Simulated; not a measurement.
# Ir4Sn4P, revPBE: a self-consistent calculation at fixed positions

Program: an electronic-structure code (development build), plane waves with its own PAW datasets. The cell is a crystal's, with a point defect. It was generated, and needn't be a real material.

## Input

Lengths are in Å, energies in eV and positions fractional. Keys for the starting density, mixing and convergence are left out.

```yaml
crystal:
  lattice:
    - [6.086745, 3.643949, 0.015484]
    - [-1.995655, 3.58634, -0.005951]
    - [0.015161, -0.000968, 5.810756]
  atoms:
    - { symbol: Ir, position: [0.016203, 0.012898, 0.996688] }
    - { symbol: Ir, position: [0.524995, 0.459252, 0.96373] }
    - { symbol: Ir, position: [0.000306, 0.005851, 0.510025] }
    - { symbol: Ir, position: [0.508186, 0.472369, 0.482951] }
    - { symbol: Sn, position: [0.187543, 0.464555, 0.256537] }
    - { symbol: Sn, position: [0.64978, 0.01714, 0.274047] }
    - { symbol: Sn, position: [0.352501, 0.953016, 0.788764] }
    - { symbol: Sn, position: [0.823146, 0.500932, 0.733976] }
    - { symbol: P, position: [0.831484, 0.488244, 0.177319] }
kpoints:
  mp_grid: { grid: [3, 5, 3], shift: [0.5, 0.5, 0.0] }
magnetization:
  spin_polarized: false
scf:
  occupations: { method: fermi_dirac }
  lower_state_search: "off"
hamiltonian:
  pseudopotentials: { kind: paw }
  xc: revpbe
total_charge: -2
basis:
  ecutwfc: 420
```

## Result

- Free energy: -72623.1612 eV per cell, -8069.2401 eV per atom (its zero depends on the PAW datasets)
- Energy extrapolated to zero smearing: -72623.0960 eV per cell
- Valence electrons: 131
- k-points at the start of the run: 23
- Spin: not polarised

Electrons near each atom are the smooth valence density's integral over a sphere (radii in Å: Ir 1.40, Sn 1.40, P 1.39). The spheres may overlap, only waves up to 11 Å⁻¹ are summed, and the values aren't ionic charges.

| Atom | Electrons |
|---|---|
| Ir 1 | 16.18 |
| Ir 2 | 16.41 |
| Ir 3 | 16.11 |
| Ir 4 | 16.35 |
| Sn 5 | 12.52 |
| Sn 6 | 12.79 |
| Sn 7 | 12.52 |
| Sn 8 | 12.65 |
| P 9 | 5.11 |

Long-wave Fourier components of the smooth valence density, as its integral over the cell times exp(-iG·r), in electrons:

| h k l | d, Å | Re | Im |
|---|---|---|---|
| 1 0 0 | 7.090 | -2.34 | 4.95 |
| 0 0 1 | 5.811 | 0.74 | -0.64 |
| 1 0 1 | 4.504 | -0.66 | -3.90 |
| 1 0 -1 | 4.485 | 0.23 | -1.52 |
| 0 1 0 | 4.102 | -2.57 | -7.46 |
| 1 1 0 | 3.600 | 27.8 | -3.62 |
| 2 0 0 | 3.545 | 26.4 | -4.23 |
| 1 -1 0 | 3.503 | 24.0 | -6.77 |
| 0 1 -1 | 3.356 | 6.55 | -1.51 |
| 0 1 1 | 3.346 | -3.66 | 0.43 |
| 1 1 -1 | 3.061 | -27.3 | -10.2 |
| 1 1 1 | 3.060 | 27.0 | 0.20 |
| 2 0 1 | 3.032 | -26.3 | 3.17 |
| 2 0 -1 | 3.021 | 24.8 | -4.64 |

This state isn't known to be the ground state.
